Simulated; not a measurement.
# AgTiSe2, a composed functional: a self-consistent calculation at fixed positions

Program: an electronic-structure code (development build), plane waves with its own PAW datasets. The cell is a known structure type with other elements put in, at an estimated volume. It was generated, and needn't be a real material.

## Input

Lengths are in Å, energies in eV and positions fractional. Keys for the starting density, mixing and convergence are left out.

```yaml
crystal:
  lattice:
    - [1.853523, 3.210396, 0.0]
    - [-1.853523, 3.210396, 0.0]
    - [-1.853523, 1.070129, 7.040756]
  atoms:
    - { symbol: Ag, position: [0.1518, 0.6964, 0.4554] }
    - { symbol: Ti, position: [0.0, 0.0, 0.0], spin: 1.0 }
    - { symbol: Se, position: [0.2694, 0.4612, 0.8082] }
    - { symbol: Se, position: [0.7335, 0.533, 0.2005] }
kpoints:
  mp_grid: { grid: [3, 4, 2], shift: [0, 0, 0] }
magnetization:
  spin_polarized: true
scf:
  occupations: { method: fermi_dirac, width: 0.123 }
hamiltonian:
  pseudopotentials: { kind: paw }
  xc: { preset: r2scan0, exx: 0.081 }
basis:
  ecutwfc: 500
```

## Result

The hybrid ran on the mesh above. Its free energy and density were then corrected to a 6×6×3 mesh, by adding the change that an r2SCAN run showed between the two meshes.

- Free energy: -21066.8578 eV per cell, -5266.7145 eV per atom (its zero depends on the PAW datasets)
- Valence electrons: 63
- Spin: collinear
- Total spin moment of the cell: about 1.0 μB

Electrons near each atom are the smooth valence density's integral over a sphere (radii in Å: Ag 1.40, Ti 1.40, Se 1.40). The spheres may overlap, only waves up to 11 Å⁻¹ are summed, and the values aren't ionic charges. The spin moments are the program's own, from other spheres that don't overlap.

| Atom | Electrons | Spin moment, μB |
|---|---|---|
| Ag 1 | 17.99 | 0.01 |
| Ti 2 | 10.97 | 0.79 |
| Se 3 | 15.31 | -0.03 |
| Se 4 | 15.28 | -0.02 |

Long-wave Fourier components of the smooth valence density, as its integral over the cell times exp(-iG·r), in electrons:

| h k l | d, Å | Re | Im |
|---|---|---|---|
| 0 0 1 | 7.041 | 3.72 | -5.06 |
| 0 0 2 | 3.520 | 1.27 | 8.45 |
| 1 0 0 | 3.174 | 12.6 | -10.7 |
| 1 1 0 | 3.174 | 12.6 | 10.7 |
| 0 1 1 | 3.174 | 12.6 | -10.7 |
| 1 0 -1 | 3.072 | -18.5 | 11.7 |
| 0 1 0 | 3.072 | -18.5 | 11.8 |
| 1 1 1 | 3.072 | -18.5 | -11.7 |
| 1 0 1 | 2.743 | 15.9 | 6.70 |
| 0 1 2 | 2.743 | 15.9 | 6.70 |
| 1 1 -1 | 2.743 | 15.9 | -6.70 |
| 1 0 -2 | 2.556 | -3.44 | -11.6 |
| 1 1 2 | 2.556 | -3.45 | 11.6 |
| 0 1 -1 | 2.556 | -3.51 | -11.6 |

This state isn't known to be the ground state.
